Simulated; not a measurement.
# Cu2O4Rb2, LDA +U with spin-orbit coupling: a self-consistent calculation at fixed positions

Program: an electronic-structure code (development build), plane waves with its own PAW datasets. The cell is strained, with displaced atoms. It was generated, and needn't be a real material.

## Input

Lengths are in Å, energies in eV and positions fractional. Keys for the starting density, mixing and convergence are left out.

```yaml
crystal:
  lattice:
    - [4.805141, 0.015775, -0.039898]
    - [2.382736, -5.979136, -0.024833]
    - [0.045324, -0.004412, -5.466949]
  atoms:
    - { symbol: Cu, position: [0.018263, 0.019181, 0.746775], spin: 1, spin_axis: [0.00829, -0.00081, -0.99997] }
    - { symbol: Cu, position: [0.990203, 0.998123, 0.260826], spin: 1, spin_axis: [0.00829, -0.00081, -0.99997] }
    - { symbol: O, position: [0.090601, 0.800905, 0.987247] }
    - { symbol: O, position: [0.904924, 0.199407, 0.492459] }
    - { symbol: O, position: [0.903478, 0.194221, 0.033675] }
    - { symbol: O, position: [0.132611, 0.78904, 0.480584] }
    - { symbol: Rb, position: [0.291141, 0.378356, 0.73804] }
    - { symbol: Rb, position: [0.682382, 0.631269, 0.255074] }
kpoints:
  mp_grid: { grid: [4, 3, 4], shift: [0.0, 0.5, 0.5] }
magnetization:
  noncollinear: true
  spin_orbit: true
scf:
  occupations: { method: gaussian, width: 0.1056 }
hamiltonian:
  pseudopotentials: { kind: paw_fr }
  xc: lda
  hubbard:
    projectors: all-electron-ortho-atomic
    sites: [{ species: Cu, l: d, u_eff: 5.62 }]
basis:
  ecutwfc: 420
```

## Result

- Free energy: -21669.7389 eV per cell, -2708.7174 eV per atom (its zero depends on the PAW datasets)
- Energy extrapolated to zero smearing: -21669.7389 eV per cell
- Valence electrons: 80
- k-points at the start of the run: 48
- Spin: spinor wavefunctions, with every site's spin moment under 0.01 μB

Electrons near each atom are the smooth valence density's integral over a sphere (radii in Å: Cu 1.40, O 0.95, Rb 1.40). The spheres may overlap, only waves up to 11 Å⁻¹ are summed, and the values aren't ionic charges.

| Atom | Electrons |
|---|---|
| Cu 1 | 19.66 |
| Cu 2 | 20.57 |
| O 3 | 5.53 |
| O 4 | 5.67 |
| O 5 | 5.62 |
| O 6 | 5.59 |
| Rb 7 | 7.46 |
| Rb 8 | 7.48 |

Eigenvalues of the Hubbard occupation matrices (spin and orbital together):

- Cu 1 3d: 0.70 0.70 0.98 0.98 0.99 0.99 1.00 1.00 1.00 1.00
- Cu 2 3d: 0.66 0.66 0.97 0.97 0.99 0.99 0.99 0.99 1.00 1.00

Long-wave Fourier components of the smooth valence density, as the integral over the cell of the density times exp(-iG·r), in electrons:

| h k l | d, Å | Re | Im |
|---|---|---|---|
| 0 1 0 | 5.987 | 31.7 | -1.39 |
| 0 0 1 | 5.466 | -2.35 | -1.66 |
| 1 0 0 | 4.469 | 45.7 | -2.00 |
| 1 1 0 | 4.449 | 44.6 | -3.36 |
| 0 1 1 | 4.040 | 8.66 | -0.49 |
| 0 1 -1 | 4.033 | -9.62 | 1.00 |
| 1 0 1 | 3.485 | 12.0 | 0.81 |
| 1 1 1 | 3.478 | -6.51 | -1.19 |
| 1 0 -1 | 3.435 | -12.8 | 1.45 |
| 1 1 -1 | 3.424 | 3.25 | 2.79 |
| 1 -1 0 | 3.080 | 30.7 | 2.28 |
| 1 2 0 | 3.060 | 30.7 | -3.66 |
| 0 2 0 | 2.994 | 13.5 | -3.85 |
| 0 0 2 | 2.733 | -18.5 | 1.35 |

This state isn't known to be the ground state.
